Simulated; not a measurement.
# ZrEu2F6, a composed functional: a self-consistent calculation at fixed positions

Program: an electronic-structure code (development build), plane waves with its own PAW datasets. The cell is a known structure type with other elements put in, then strained and with its atoms displaced. It was generated, and needn't be a real material.

## Input

Lengths are in Å, energies in eV and positions fractional. Keys for the starting density, mixing and convergence are left out.

```yaml
crystal:
  lattice:
    - [2.657171, 4.773714, 0.068724]
    - [-2.915582, 4.922907, -0.169853]
    - [0.222755, -0.054515, 5.326908]
  atoms:
    - { symbol: Zr, position: [0.99768, 0.997768, 0.997257] }
    - { symbol: Eu, position: [0.321318, 0.349801, 0.496101] }
    - { symbol: Eu, position: [0.668904, 0.669115, 0.510344] }
    - { symbol: F, position: [0.992489, 0.329786, 0.251673] }
    - { symbol: F, position: [0.673608, 0.003096, 0.254467] }
    - { symbol: F, position: [0.327549, 0.664717, 0.254568] }
    - { symbol: F, position: [0.664646, 0.33074, 0.748739] }
    - { symbol: F, position: [0.325304, 0.005586, 0.758537] }
    - { symbol: F, position: [0.993236, 0.67116, 0.744059] }
kpoints:
  mp_grid: { grid: [4, 4, 4], shift: [0.0, 0.0, 0.0] }
magnetization:
  spin_polarized: false
scf:
  occupations: { method: fermi_dirac, width: 0.04 }
  lower_state_search: "off"
hamiltonian:
  pseudopotentials: { kind: paw }
  xc: { exchange: { rpbe: 0.25, slater: 0.75 }, correlation: lyp }
basis:
  ecutwfc: 420
```

## Result

- Free energy: -25932.8210 eV per cell, -2881.4246 eV per atom (its zero depends on the PAW datasets)
- Energy extrapolated to zero smearing: -25932.6224 eV per cell
- Valence electrons: 88
- k-points at the start of the run: 36
- Spin: not polarised

Electrons near each atom are the smooth valence density's integral over a sphere (radii in Å: Zr 1.40, Eu 1.40, F 0.96). The spheres may overlap, only waves up to 11 Å⁻¹ are summed, and the values aren't ionic charges.

| Atom | Electrons |
|---|---|
| Zr 1 | 9.97 |
| Eu 2 | 15.10 |
| Eu 3 | 15.09 |
| F 4 | 6.72 |
| F 5 | 6.71 |
| F 6 | 6.68 |
| F 7 | 6.68 |
| F 8 | 6.71 |
| F 9 | 6.75 |

Long-wave Fourier components of the smooth valence density, as its integral over the cell times exp(-iG·r), in electrons:

| h k l | d, Å | Re | Im |
|---|---|---|---|
| 0 0 1 | 5.312 | -18.6 | 0.70 |
| 0 1 0 | 4.929 | -5.26 | 0.55 |
| 1 1 0 | 4.843 | -3.71 | 1.00 |
| 1 0 0 | 4.712 | -2.86 | 0.14 |
| 0 1 -1 | 3.773 | 21.1 | -0.98 |
| 1 0 1 | 3.640 | 16.5 | -0.25 |
| 1 1 -1 | 3.610 | 17.2 | 0.07 |
| 1 1 1 | 3.548 | 19.0 | -1.48 |
| 0 1 1 | 3.472 | 18.1 | -0.74 |
| 1 0 -1 | 3.420 | 17.0 | 0.44 |
| 1 2 0 | 2.856 | 7.95 | -1.63 |
| 1 -1 0 | 2.776 | 8.24 | 1.20 |
| 2 1 0 | 2.730 | 7.26 | -0.37 |
| 0 0 2 | 2.656 | -7.87 | 0.24 |

This state isn't known to be the ground state.
